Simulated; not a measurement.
# Fe2Yb2Ge2, a composed functional: a self-consistent calculation at fixed positions

Program: an electronic-structure code (development build), plane waves with its own PAW datasets. The cell is strained, with displaced atoms. It was generated, and needn't be a real material.

## Input

Lengths are in Å, energies in eV and positions fractional. Keys for the starting density, mixing and convergence are left out.

```yaml
crystal:
  lattice:
    - [0.026958, 3.99718, -0.035438]
    - [5.379278, -1.961967, -0.012334]
    - [-1.184929, 2.038554, -5.370881]
  atoms:
    - { symbol: Fe, position: [0.115627, 0.762608, 0.400114] }
    - { symbol: Fe, position: [0.772653, 0.225835, 0.621033] }
    - { symbol: Yb, position: [0.459213, 0.658822, 0.777596] }
    - { symbol: Yb, position: [0.501316, 0.307502, 0.248826] }
    - { symbol: Ge, position: [0.165097, 0.121191, 0.817389] }
    - { symbol: Ge, position: [0.916557, 0.884545, 0.163429] }
kpoints:
  mp_grid: { grid: [4, 2, 2], shift: [0, 0, 0] }
magnetization:
  spin_polarized: false
scf:
  occupations: { method: gaussian, width: 0.0877 }
hamiltonian:
  pseudopotentials: { kind: paw }
  xc:
    exchange: pbe
    correlation: pbe
    exx: [{ coeff: 0.346, omega: 0.879 }, { coeff: 0.134 }]
basis:
  ecutwfc: 420
```

## Result

The hybrid ran on the mesh above. Its free energy and density were then corrected to a 5×4×4 mesh, by adding the change that a PBE run showed between the two meshes.

- Free energy: -45129.7926 eV per cell, -7521.6321 eV per atom (its zero depends on the PAW datasets)
- Valence electrons: 108
- k-points at the start of the run: 12
- Spin: not polarised

Electrons near each atom are the smooth valence density's integral over a sphere (radii in Å: Fe 1.40, Yb 1.40, Ge 1.40). The spheres may overlap, only waves up to 11 Å⁻¹ are summed, and the values aren't ionic charges.

| Atom | Electrons |
|---|---|
| Fe 1 | 15.56 |
| Fe 2 | 15.59 |
| Yb 3 | 22.22 |
| Yb 4 | 22.18 |
| Ge 5 | 13.20 |
| Ge 6 | 13.21 |

Long-wave Fourier components of the smooth valence density, as its integral over the cell times exp(-iG·r), in electrons:

| h k l | d, Å | Re | Im |
|---|---|---|---|
| 0 0 1 | 5.359 | -6.80 | 1.85 |
| 0 1 0 | 5.269 | 2.52 | -2.20 |
| 0 1 -1 | 4.236 | 7.28 | 4.70 |
| 1 -1 1 | 3.615 | -16.2 | 1.89 |
| 1 0 0 | 3.614 | -9.86 | -4.23 |
| 1 0 1 | 3.482 | -1.07 | -10.4 |
| 1 -1 0 | 3.415 | 12.6 | -11.0 |
| 0 1 1 | 3.411 | 0.05 | -0.35 |
| 1 -1 2 | 2.702 | -16.1 | 5.07 |
| 0 0 2 | 2.680 | -36.4 | 3.24 |
| 1 1 0 | 2.678 | 36.0 | 11.2 |
| 1 0 -1 | 2.670 | -7.84 | 2.03 |
| 1 -2 1 | 2.648 | 39.9 | 1.01 |
| 0 2 0 | 2.634 | -36.7 | -5.33 |

This state isn't known to be the ground state.
